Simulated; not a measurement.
# LiAlO2, PBE: a self-consistent calculation at fixed positions

Program: an electronic-structure code (development build), plane waves with its own PAW datasets. The cell is strained, with displaced atoms. It was generated, and needn't be a real material.

## Input

Lengths are in Å, energies in eV and positions fractional. Keys for the starting density, mixing and convergence are left out.

```yaml
crystal:
  lattice:
    - [1.460187, 2.441086, -0.071634]
    - [-1.422322, 2.419224, -0.014133]
    - [-0.109924, -1.703894, 4.508549]
  atoms:
    - { symbol: Li, position: [0.017606, 0.996873, 0.022398] }
    - { symbol: Al, position: [0.481414, 0.525886, 0.5482] }
    - { symbol: O, position: [0.261659, 0.279759, 0.721799] }
    - { symbol: O, position: [0.850351, 0.682702, 0.283207] }
kpoints:
  mp_grid: { grid: [7, 7, 4], shift: [0.5, 0.5, 0.0] }
magnetization:
  spin_polarized: false
scf:
  occupations: { method: fermi_dirac }
  lower_state_search: "off"
hamiltonian:
  pseudopotentials: { kind: paw }
  xc: pbe
basis:
  ecutwfc: 420
```

## Result

- Free energy: -1881.6407 eV per cell, -470.4102 eV per atom (its zero depends on the PAW datasets)
- Energy extrapolated to zero smearing: -1881.6407 eV per cell
- Valence electrons: 18
- k-points at the start of the run: 99
- Spin: not polarised

Electrons near each atom are the smooth valence density's integral over a sphere (radii in Å: Li 1.40, Al 1.40, O 0.95). The spheres may overlap, only waves up to 11 Å⁻¹ are summed, and the values aren't ionic charges.

| Atom | Electrons |
|---|---|
| Li 1 | 3.84 |
| Al 2 | 4.58 |
| O 3 | 5.97 |
| O 4 | 5.84 |

Long-wave Fourier components of the smooth valence density, as the integral over the cell of the density times exp(-iG·r), in electrons:

| h k l | d, Å | Re | Im |
|---|---|---|---|
| 0 0 1 | 4.475 | -1.05 | -0.01 |
| 0 1 0 | 2.429 | -0.77 | -0.25 |
| 1 0 0 | 2.428 | 3.58 | -1.00 |
| 1 1 -1 | 2.405 | 3.25 | -0.31 |
| 1 0 -1 | 2.380 | -5.45 | 2.68 |
| 0 1 -1 | 2.299 | -4.72 | -0.59 |
| 1 1 0 | 2.258 | -5.36 | 1.58 |
| 0 0 2 | 2.237 | -4.97 | -0.30 |
| 1 1 -2 | 2.002 | 6.93 | -0.91 |
| 0 1 1 | 2.002 | 7.56 | 0.45 |
| 1 0 1 | 1.952 | 6.28 | -2.23 |
| 1 0 -2 | 1.878 | 2.12 | 0.11 |
| 0 1 -2 | 1.800 | 4.80 | 1.02 |
| 1 1 1 | 1.770 | 2.29 | -0.65 |

This state isn't known to be the ground state.
